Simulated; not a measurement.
# EuCs, PBE: a self-consistent calculation at fixed positions

Program: an electronic-structure code (development build), plane waves with its own PAW datasets. The cell is a crystal's, with a point defect. It was generated, and needn't be a real material.

## Input

Lengths are in Å, energies in eV and positions fractional. Keys for the starting density, mixing and convergence are left out.

```yaml
crystal:
  lattice:
    - [4.982562, -0.056268, -0.006253]
    - [-0.056268, 4.864198, 0.083738]
    - [-0.006253, 0.083738, 4.856107]
  atoms:
    - { symbol: Eu, position: [0.513627, 0.450956, 0.488006] }
    - { symbol: Cs, position: [0.04499, 0.073162, 0.01395] }
kpoints:
  mp_grid: { grid: [4, 4, 4], shift: [0.0, 0.5, 0.0] }
magnetization:
  spin_polarized: false
scf:
  occupations: { method: fermi_dirac }
  lower_state_search: "off"
hamiltonian:
  pseudopotentials: { kind: paw }
  xc: pbe
basis:
  ecutwfc: 420
```

## Result

- Free energy: -14429.0340 eV per cell, -7214.5170 eV per atom (its zero depends on the PAW datasets)
- Energy extrapolated to zero smearing: -14428.5126 eV per cell
- Valence electrons: 26
- k-points at the start of the run: 32
- Spin: not polarised

Electrons near each atom are the smooth valence density's integral over a sphere (radii in Å: Eu 1.40, Cs 1.40). The spheres may overlap, only waves up to 11 Å⁻¹ are summed, and the values aren't ionic charges.

| Atom | Electrons |
|---|---|
| Eu 1 | 14.68 |
| Cs 2 | 6.68 |

Long-wave Fourier components of the smooth valence density, as its integral over the cell times exp(-iG·r), in electrons:

| h k l | d, Å | Re | Im |
|---|---|---|---|
| 1 0 0 | 4.982 | -7.67 | -0.46 |
| 0 1 0 | 4.861 | -7.43 | -6.43 |
| 0 0 1 | 4.854 | -7.44 | -1.46 |
| 1 -1 0 | 3.519 | 13.9 | -3.51 |
| 0 1 1 | 3.495 | 13.4 | 2.06 |
| 1 0 -1 | 3.480 | 14.4 | -2.46 |
| 1 0 1 | 3.473 | 14.3 | -1.47 |
| 1 1 0 | 3.440 | 13.3 | -0.17 |
| 0 1 -1 | 3.377 | 13.7 | 1.12 |
| 1 -1 -1 | 2.886 | -5.68 | 4.95 |
| 1 1 1 | 2.838 | -7.02 | -4.68 |
| 1 -1 1 | 2.814 | -6.10 | 3.10 |
| 1 1 -1 | 2.777 | -6.95 | -2.87 |
| 2 0 0 | 2.491 | 9.65 | -2.39 |

This state isn't known to be the ground state.
